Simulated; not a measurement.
# Nd2Ti2S2O5, a composed functional: a self-consistent calculation at fixed positions

Program: an electronic-structure code (development build), plane waves with its own PAW datasets. The cell matches entry 7110441 of the Crystallography Open Database, at 0.969 times its volume per atom.

## Input

Lengths are in Å, energies in eV and positions fractional. Keys for the starting density, mixing and convergence are left out.

```yaml
crystal:
  lattice:
    - [-1.90416845, 1.90416845, 11.41016919]
    - [1.90416845, -1.90416845, 11.41016919]
    - [1.90416845, 1.90416845, -11.41016919]
  atoms:
    - { symbol: Nd, position: [0.33419, 0.33419, 0.0] }
    - { symbol: Nd, position: [0.66581, 0.66581, 0.0] }
    - { symbol: Ti, position: [0.07759, 0.07759, 0.0] }
    - { symbol: Ti, position: [0.92241, 0.92241, 0.0] }
    - { symbol: S, position: [0.20314, 0.20314, 0.0] }
    - { symbol: S, position: [0.79686, 0.79686, 0.0] }
    - { symbol: O, position: [0.5969, 0.0969, 0.5] }
    - { symbol: O, position: [0.0969, 0.5969, 0.5] }
    - { symbol: O, position: [0.4031, 0.9031, 0.5] }
    - { symbol: O, position: [0.9031, 0.4031, 0.5] }
    - { symbol: O, position: [0.0, 0.0, 0.0] }
kpoints:
  mp_grid: { grid: [5, 5, 7], shift: [0.0, 0.0, 0.5] }
magnetization:
  spin_polarized: false
scf:
  occupations: { method: fermi_dirac, width: 0.087 }
hamiltonian:
  pseudopotentials: { kind: paw }
  xc: { exchange: { pbe: 0.29, rpbe: 0.71 }, correlation: pbesol }
basis:
  ecutwfc: 420
```

## Result

- Free energy: -24392.3194 eV per cell, -2217.4836 eV per atom (its zero depends on the PAW datasets)
- Energy extrapolated to zero smearing: -24391.8366 eV per cell
- Valence electrons: 94
- k-points at the start of the run: 54
- Spin: not polarised

Electrons near each atom are the smooth valence density's integral over a sphere (radii in Å: Nd 1.40, Ti 1.40, S 1.32, O 0.95). The spheres may overlap, only waves up to 11 Å⁻¹ are summed, and the values aren't ionic charges.

| Atom | Electrons |
|---|---|
| Nd 1 | 11.59 |
| Nd 2 | 11.59 |
| Ti 3 | 12.09 |
| Ti 4 | 12.09 |
| S 5 | 5.48 |
| S 6 | 5.48 |
| O 7 | 5.75 |
| O 8 | 5.75 |
| O 9 | 5.75 |
| O 10 | 5.75 |
| O 11 | 5.80 |

Long-wave Fourier components of the smooth valence density, as its integral over the cell times exp(-iG·r), in electrons:

| h k l | d, Å | Re | Im |
|---|---|---|---|
| 1 1 -1 | 11.410 | 4.55 | 0.00 |
| 2 2 -2 | 5.705 | -26.4 | 0.00 |
| 3 3 -3 | 3.803 | -10.7 | 0.00 |
| 0 1 0 | 3.756 | 13.5 | 0.00 |
| 0 1 -1 | 3.756 | 13.5 | 0.00 |
| 1 0 0 | 3.756 | 13.5 | 0.00 |
| 1 0 -1 | 3.756 | 13.5 | 0.00 |
| 1 2 -2 | 3.405 | 16.6 | 0.00 |
| 1 2 -1 | 3.405 | 16.6 | 0.00 |
| 2 1 -2 | 3.405 | 16.6 | 0.00 |
| 2 1 -1 | 3.405 | 16.6 | 0.00 |
| 2 3 -3 | 2.924 | -7.20 | 0.00 |
| 2 3 -2 | 2.924 | -7.20 | 0.00 |
| 3 2 -3 | 2.924 | -7.20 | 0.00 |

This state isn't known to be the ground state.
